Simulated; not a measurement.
# Yb2Co2F8, PBE: a self-consistent calculation at fixed positions

Program: an electronic-structure code (development build), plane waves with its own PAW datasets. The cell is disordered. It was generated, and needn't be a real material.

## Input

Lengths are in Å, energies in eV and positions fractional. Keys for the starting density, mixing and convergence are left out.

```yaml
crystal:
  lattice:
    - [5.703783, -0.533891, 1.081855]
    - [0.076627, 5.24819, 0.343868]
    - [0.30431, -1.157401, 5.290467]
  atoms:
    - { symbol: Yb, position: [0.319586, 0.340651, 0.576207] }
    - { symbol: Yb, position: [0.704937, 0.829979, 0.358112] }
    - { symbol: Co, position: [0.124331, 0.160409, 0.104089] }
    - { symbol: Co, position: [0.781568, 0.30997, 0.732735] }
    - { symbol: F, position: [0.040361, 0.933347, 0.598795] }
    - { symbol: F, position: [0.381791, 0.805751, 0.975905] }
    - { symbol: F, position: [0.513166, 0.538077, 0.025143] }
    - { symbol: F, position: [0.038193, 0.717705, 0.807722] }
    - { symbol: F, position: [0.147351, 0.688884, 0.345424] }
    - { symbol: F, position: [0.967568, 0.494487, 0.019227] }
    - { symbol: F, position: [0.751699, 0.823738, 0.864748] }
    - { symbol: F, position: [0.527358, 0.199054, 0.076521] }
kpoints:
  mp_grid: { grid: [3, 4, 4], shift: [0.5, 0.0, 0.5] }
magnetization:
  spin_polarized: false
scf:
  occupations: { method: fermi_dirac }
  lower_state_search: "off"
hamiltonian:
  pseudopotentials: { kind: paw }
  xc: pbe
basis:
  ecutwfc: 420
```

## Result

- Free energy: -44291.5291 eV per cell, -3690.9608 eV per atom (its zero depends on the PAW datasets)
- Energy extrapolated to zero smearing: -44291.0766 eV per cell
- Valence electrons: 138
- k-points at the start of the run: 24
- Spin: not polarised

Electrons near each atom are the smooth valence density's integral over a sphere (radii in Å: Yb 1.40, Co 1.39, F 0.96). The spheres may overlap, only waves up to 11 Å⁻¹ are summed, and the values aren't ionic charges.

| Atom | Electrons |
|---|---|
| Yb 1 | 21.90 |
| Yb 2 | 21.84 |
| Co 3 | 15.93 |
| Co 4 | 16.07 |
| F 5 | 6.64 |
| F 6 | 6.58 |
| F 7 | 6.63 |
| F 8 | 6.66 |
| F 9 | 6.63 |
| F 10 | 6.66 |
| F 11 | 6.65 |
| F 12 | 6.63 |

Long-wave Fourier components of the smooth valence density, as its integral over the cell times exp(-iG·r), in electrons:

| h k l | d, Å | Re | Im |
|---|---|---|---|
| 1 0 0 | 5.634 | 4.56 | 2.07 |
| 0 1 0 | 5.200 | -2.05 | -4.24 |
| 0 0 1 | 5.195 | 1.86 | 4.73 |
| 1 0 1 | 4.405 | 0.64 | 5.80 |
| 0 1 -1 | 3.955 | -16.1 | 12.3 |
| 1 -1 0 | 3.876 | 24.7 | 5.65 |
| 1 1 0 | 3.768 | -13.9 | 10.6 |
| 1 -1 1 | 3.616 | -3.30 | -19.4 |
| 0 1 1 | 3.447 | 15.0 | -15.1 |
| 1 0 -1 | 3.418 | 5.97 | -4.57 |
| 1 1 1 | 3.153 | 1.66 | -8.48 |
| 1 1 -1 | 2.957 | 11.5 | -44.6 |
| 2 0 0 | 2.817 | -17.0 | -9.33 |
| 2 0 1 | 2.784 | 2.43 | -11.4 |

This state isn't known to be the ground state.
